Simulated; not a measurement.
# Br6Cr2Cs2, PBE: a self-consistent calculation at fixed positions

Program: an electronic-structure code (development build), plane waves with its own PAW datasets. The cell matches entry 2107039 of the Crystallography Open Database, at 1.013 times its volume per atom.

## Input

Lengths are in Å, energies in eV and positions fractional. Keys for the starting density, mixing and convergence are left out.

```yaml
crystal:
  lattice:
    - [3.810825, 6.600542, 0.0]
    - [-3.810825, 6.600542, 0.0]
    - [0.0, 0.0, 6.534852]
  atoms:
    - { symbol: Br, position: [0.1614, 0.6772, 0.2715] }
    - { symbol: Br, position: [0.3228, 0.8386, 0.7715] }
    - { symbol: Br, position: [0.1614, 0.1614, 0.2715] }
    - { symbol: Br, position: [0.8386, 0.3228, 0.7715] }
    - { symbol: Br, position: [0.6772, 0.1614, 0.2715] }
    - { symbol: Br, position: [0.8386, 0.8386, 0.7715] }
    - { symbol: Cr, position: [0.0, 0.0, 0.9954] }
    - { symbol: Cr, position: [0.0, 0.0, 0.4954] }
    - { symbol: Cs, position: [0.3333, 0.3334, 0.75] }
    - { symbol: Cs, position: [0.6666, 0.6667, 0.25] }
kpoints:
  mp_grid: { grid: [3, 3, 3], shift: [0.0, 0.0, 0.0] }
magnetization:
  spin_polarized: false
scf:
  occupations: { method: fermi_dirac }
  lower_state_search: "off"
hamiltonian:
  pseudopotentials: { kind: paw }
  xc: pbe
basis:
  ecutwfc: 420
```

## Result

- Free energy: -34803.9977 eV per cell, -3480.3998 eV per atom (its zero depends on the PAW datasets)
- Energy extrapolated to zero smearing: -34803.7315 eV per cell
- Valence electrons: 88
- k-points at the start of the run: 10
- Spin: not polarised

Electrons near each atom are the smooth valence density's integral over a sphere (radii in Å: Br 1.40, Cr 1.40, Cs 1.40). The spheres may overlap, only waves up to 11 Å⁻¹ are summed, and the values aren't ionic charges.

| Atom | Electrons |
|---|---|
| Br 1 | 6.08 |
| Br 2 | 6.08 |
| Br 3 | 6.08 |
| Br 4 | 6.08 |
| Br 5 | 6.08 |
| Br 6 | 6.08 |
| Cr 7 | 12.96 |
| Cr 8 | 12.96 |
| Cs 9 | 6.68 |
| Cs 10 | 6.68 |

Long-wave Fourier components of the smooth valence density, as the integral over the cell of the density times exp(-iG·r), in electrons:

| h k l | d, Å | Re | Im |
|---|---|---|---|
| 0 1 0 | 6.601 | 25.6 | 0.00 |
| 1 0 0 | 6.601 | 25.6 | 0.00 |
| 1 1 0 | 6.601 | 25.6 | 0.00 |
| 0 1 1 | 4.644 | 1.67 | 1.07 |
| 0 1 -1 | 4.644 | -1.67 | 1.07 |
| 1 0 1 | 4.644 | 1.67 | 1.07 |
| 1 0 -1 | 4.644 | -1.67 | 1.07 |
| 1 1 1 | 4.644 | -1.67 | -1.07 |
| 1 1 -1 | 4.644 | 1.67 | -1.07 |
| 1 -1 0 | 3.811 | 21.8 | 0.01 |
| 1 2 0 | 3.811 | 21.8 | 0.00 |
| 2 1 0 | 3.811 | 21.8 | 0.00 |
| 0 2 0 | 3.300 | 6.18 | 0.00 |
| 2 0 0 | 3.300 | 6.18 | 0.00 |

This state isn't known to be the ground state. Spin polarisation was switched off, and a magnetic state may lie much lower.
